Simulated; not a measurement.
# KBe17O18, PBE: a self-consistent calculation at fixed positions

Program: an electronic-structure code (development build), plane waves with its own PAW datasets. The cell is a crystal's, with a point defect. It was generated, and needn't be a real material.

## Input

Lengths are in Å, energies in eV and positions fractional. Keys for the starting density, mixing and convergence are left out.

```yaml
crystal:
  lattice:
    - [8.1885866, 0.0, 0.0]
    - [-4.0942933, 7.09152402, 0.0]
    - [0.0, 0.0, 4.40818912]
  atoms:
    - { symbol: K, position: [0.111111111, 0.888888889, 0.0], spin: 0.6 }
    - { symbol: Be, position: [0.111111111, 0.222222222, 0.0], spin: 0.6 }
    - { symbol: Be, position: [0.111111111, 0.555555556, 0.0], spin: 0.6 }
    - { symbol: Be, position: [0.444444444, 0.888888889, 0.0], spin: 0.6 }
    - { symbol: Be, position: [0.444444444, 0.222222222, 0.0], spin: 0.6 }
    - { symbol: Be, position: [0.444444444, 0.555555556, 0.0], spin: 0.6 }
    - { symbol: Be, position: [0.777777778, 0.888888889, 0.0], spin: 0.6 }
    - { symbol: Be, position: [0.777777778, 0.222222222, 0.0], spin: 0.6 }
    - { symbol: Be, position: [0.777777778, 0.555555556, 0.0], spin: 0.6 }
    - { symbol: Be, position: [0.222222222, 0.777777778, 0.5], spin: 0.6 }
    - { symbol: Be, position: [0.222222222, 0.111111111, 0.5], spin: 0.6 }
    - { symbol: Be, position: [0.222222222, 0.444444444, 0.5], spin: 0.6 }
    - { symbol: Be, position: [0.555555556, 0.777777778, 0.5], spin: 0.6 }
    - { symbol: Be, position: [0.555555556, 0.111111111, 0.5], spin: 0.6 }
    - { symbol: Be, position: [0.555555556, 0.444444444, 0.5], spin: 0.6 }
    - { symbol: Be, position: [0.888888889, 0.777777778, 0.5], spin: 0.6 }
    - { symbol: Be, position: [0.888888889, 0.111111111, 0.5], spin: 0.6 }
    - { symbol: Be, position: [0.888888889, 0.444444444, 0.5], spin: 0.6 }
    - { symbol: O, position: [0.111111111, 0.888888889, 0.39340427], spin: 2.0 }
    - { symbol: O, position: [0.111111111, 0.222222222, 0.379], spin: 0.6 }
    - { symbol: O, position: [0.111111111, 0.555555556, 0.379], spin: 0.6 }
    - { symbol: O, position: [0.444444444, 0.888888889, 0.379], spin: 0.6 }
    - { symbol: O, position: [0.444444444, 0.222222222, 0.379], spin: 0.6 }
    - { symbol: O, position: [0.444444444, 0.555555556, 0.379], spin: 0.6 }
    - { symbol: O, position: [0.777777778, 0.888888889, 0.379], spin: 0.6 }
    - { symbol: O, position: [0.777777778, 0.222222222, 0.379], spin: 0.6 }
    - { symbol: O, position: [0.777777778, 0.555555556, 0.379], spin: 0.6 }
    - { symbol: O, position: [0.226462848, 0.773537152, 0.874381958], spin: 2.0 }
    - { symbol: O, position: [0.226462848, 0.119592363, 0.874381958], spin: -2.0 }
    - { symbol: O, position: [0.222222222, 0.444444444, 0.879], spin: 0.6 }
    - { symbol: O, position: [0.555555556, 0.777777778, 0.879], spin: 0.6 }
    - { symbol: O, position: [0.555555556, 0.111111111, 0.879], spin: 0.6 }
    - { symbol: O, position: [0.555555556, 0.444444444, 0.879], spin: 0.6 }
    - { symbol: O, position: [0.880407637, 0.773537152, 0.874381958], spin: -2.0 }
    - { symbol: O, position: [0.888888889, 0.111111111, 0.879], spin: 0.6 }
    - { symbol: O, position: [0.888888889, 0.444444444, 0.879], spin: 0.6 }
kpoints:
  mp_grid: { grid: [3, 3, 4], shift: [0.0, 0.0, 0.0] }
magnetization:
  spin_polarized: true
scf:
  occupations: { method: fermi_dirac }
  lower_state_search: "off"
hamiltonian:
  pseudopotentials: { kind: paw }
  xc: pbe
basis:
  ecutwfc: 420
```

## Result

- Free energy: -13363.4159 eV per cell, -371.2060 eV per atom (its zero depends on the PAW datasets)
- Valence electrons: 151
- Spin: collinear
- Total spin moment of the cell: about -0.9 μB

Electrons near each atom are the smooth valence density's integral over a sphere (radii in Å: K 1.40, Be 1.31, O 0.95). The spheres may overlap, only waves up to 11 Å⁻¹ are summed, and the values aren't ionic charges. The spin moments are the program's own, from other spheres that don't overlap.

| Atom | Electrons | Spin moment, μB |
|---|---|---|
| K 1 | 11.41 | -0.18 |
| Be 2 | 4.27 | 0.00 |
| Be 3 | 4.27 | 0.00 |
| Be 4 | 4.27 | 0.00 |
| Be 5 | 4.27 | 0.00 |
| Be 6 | 4.19 | 0.00 |
| Be 7 | 4.27 | 0.00 |
| Be 8 | 4.19 | 0.00 |
| Be 9 | 4.27 | 0.00 |
| Be 10 | 4.34 | 0.00 |
| Be 11 | 4.34 | 0.00 |
| Be 12 | 4.19 | 0.00 |
| Be 13 | 4.19 | 0.00 |
| Be 14 | 4.20 | 0.00 |
| Be 15 | 4.19 | 0.00 |
| Be 16 | 4.34 | 0.00 |
| Be 17 | 4.20 | 0.00 |
| Be 18 | 4.20 | 0.00 |
| O 19 | 6.01 | -0.10 |
| O 20 | 5.91 | 0.00 |
| O 21 | 5.91 | 0.00 |
| O 22 | 5.91 | 0.00 |
| O 23 | 5.91 | 0.00 |
| O 24 | 5.91 | 0.00 |
| O 25 | 5.91 | 0.00 |
| O 26 | 5.91 | 0.00 |
| O 27 | 5.91 | 0.00 |
| O 28 | 6.00 | -0.13 |
| O 29 | 6.00 | -0.13 |
| O 30 | 5.91 | -0.01 |
| O 31 | 5.91 | -0.01 |
| O 32 | 5.91 | 0.00 |
| O 33 | 5.91 | -0.01 |
| O 34 | 6.00 | -0.13 |
| O 35 | 5.91 | 0.00 |
| O 36 | 5.91 | 0.00 |

Long-wave Fourier components of the smooth valence density, as its integral over the cell times exp(-iG·r), in electrons:

| h k l | d, Å | Re | Im |
|---|---|---|---|
| 0 1 0 | 7.091 | 4.41 | 3.98 |
| 1 0 0 | 7.091 | 4.41 | -3.98 |
| 1 -1 0 | 7.091 | 1.24 | -5.81 |
| 0 0 1 | 4.408 | 5.08 | 0.75 |
| 1 1 0 | 4.094 | 4.84 | 0.00 |
| 1 -2 0 | 4.094 | -2.42 | -4.19 |
| 2 -1 0 | 4.094 | -2.42 | -4.19 |
| 0 1 1 | 3.744 | 3.11 | 3.04 |
| 0 1 -1 | 3.744 | 3.67 | 2.91 |
| 1 0 1 | 3.744 | 3.67 | -2.91 |
| 1 0 -1 | 3.744 | 3.11 | -3.04 |
| 1 -1 1 | 3.744 | 1.07 | -4.21 |
| 1 -1 -1 | 3.744 | 0.68 | -4.63 |
| 0 2 0 | 3.546 | 0.16 | 4.54 |

This state isn't known to be the ground state.
